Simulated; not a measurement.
# ReBa2Cl6, PBE: a self-consistent calculation at fixed positions

Program: an electronic-structure code (development build), plane waves with its own PAW datasets. The cell is a known structure type with other elements put in, at an estimated volume. It was generated, and needn't be a real material.

## Input

Lengths are in Å, energies in eV and positions fractional. Keys for the starting density, mixing and convergence are left out.

```yaml
crystal:
  lattice:
    - [0.0, 4.990344, 4.990344]
    - [4.990344, 0.0, 4.990344]
    - [4.990344, 4.990344, 0.0]
  atoms:
    - { symbol: Re, position: [0.0, 0.0, 0.0] }
    - { symbol: Ba, position: [0.25, 0.25, 0.25] }
    - { symbol: Ba, position: [0.75, 0.75, 0.75] }
    - { symbol: Cl, position: [0.76, 0.24, 0.24] }
    - { symbol: Cl, position: [0.24, 0.76, 0.24] }
    - { symbol: Cl, position: [0.24, 0.76, 0.76] }
    - { symbol: Cl, position: [0.76, 0.24, 0.76] }
    - { symbol: Cl, position: [0.24, 0.24, 0.76] }
    - { symbol: Cl, position: [0.76, 0.76, 0.24] }
kpoints:
  mp_grid: { grid: [3, 3, 3], shift: [0.0, 0.0, 0.0] }
magnetization:
  spin_polarized: false
scf:
  occupations: { method: fermi_dirac }
  lower_state_search: "off"
hamiltonian:
  pseudopotentials: { kind: paw }
  xc: pbe
basis:
  ecutwfc: 420
```

## Result

- Free energy: -29258.0592 eV per cell, -3250.8955 eV per atom (its zero depends on the PAW datasets)
- Energy extrapolated to zero smearing: -29257.9517 eV per cell
- Valence electrons: 77
- k-points at the start of the run: 4
- Spin: not polarised

Electrons near each atom are the smooth valence density's integral over a sphere (radii in Å: Re 1.40, Ba 1.40, Cl 1.28). The spheres may overlap, only waves up to 11 Å⁻¹ are summed, and the values aren't ionic charges.

| Atom | Electrons |
|---|---|
| Re 1 | 13.81 |
| Ba 2 | 7.25 |
| Ba 3 | 7.25 |
| Cl 4 | 6.27 |
| Cl 5 | 6.27 |
| Cl 6 | 6.27 |
| Cl 7 | 6.27 |
| Cl 8 | 6.27 |
| Cl 9 | 6.27 |

Long-wave Fourier components of the smooth valence density, as its integral over the cell times exp(-iG·r), in electrons:

| h k l | d, Å | Re | Im |
|---|---|---|---|
| 0 1 0 | 5.762 | 14.7 | 0.00 |
| 1 0 0 | 5.762 | 14.7 | 0.00 |
| 1 1 1 | 5.762 | 14.7 | 0.00 |
| 0 0 1 | 5.762 | 14.7 | 0.00 |
| 0 1 1 | 4.990 | 10.5 | 0.00 |
| 1 0 1 | 4.990 | 10.5 | 0.00 |
| 1 1 0 | 4.990 | 10.5 | 0.00 |
| 0 1 -1 | 3.529 | 9.86 | 0.00 |
| 1 0 -1 | 3.529 | 9.86 | 0.00 |
| 1 1 2 | 3.529 | 9.86 | 0.00 |
| 1 2 1 | 3.529 | 9.86 | 0.00 |
| 1 -1 0 | 3.529 | 9.86 | 0.00 |
| 2 1 1 | 3.529 | 9.86 | 0.00 |
| 0 2 1 | 3.009 | 7.85 | 0.00 |

This state isn't known to be the ground state.
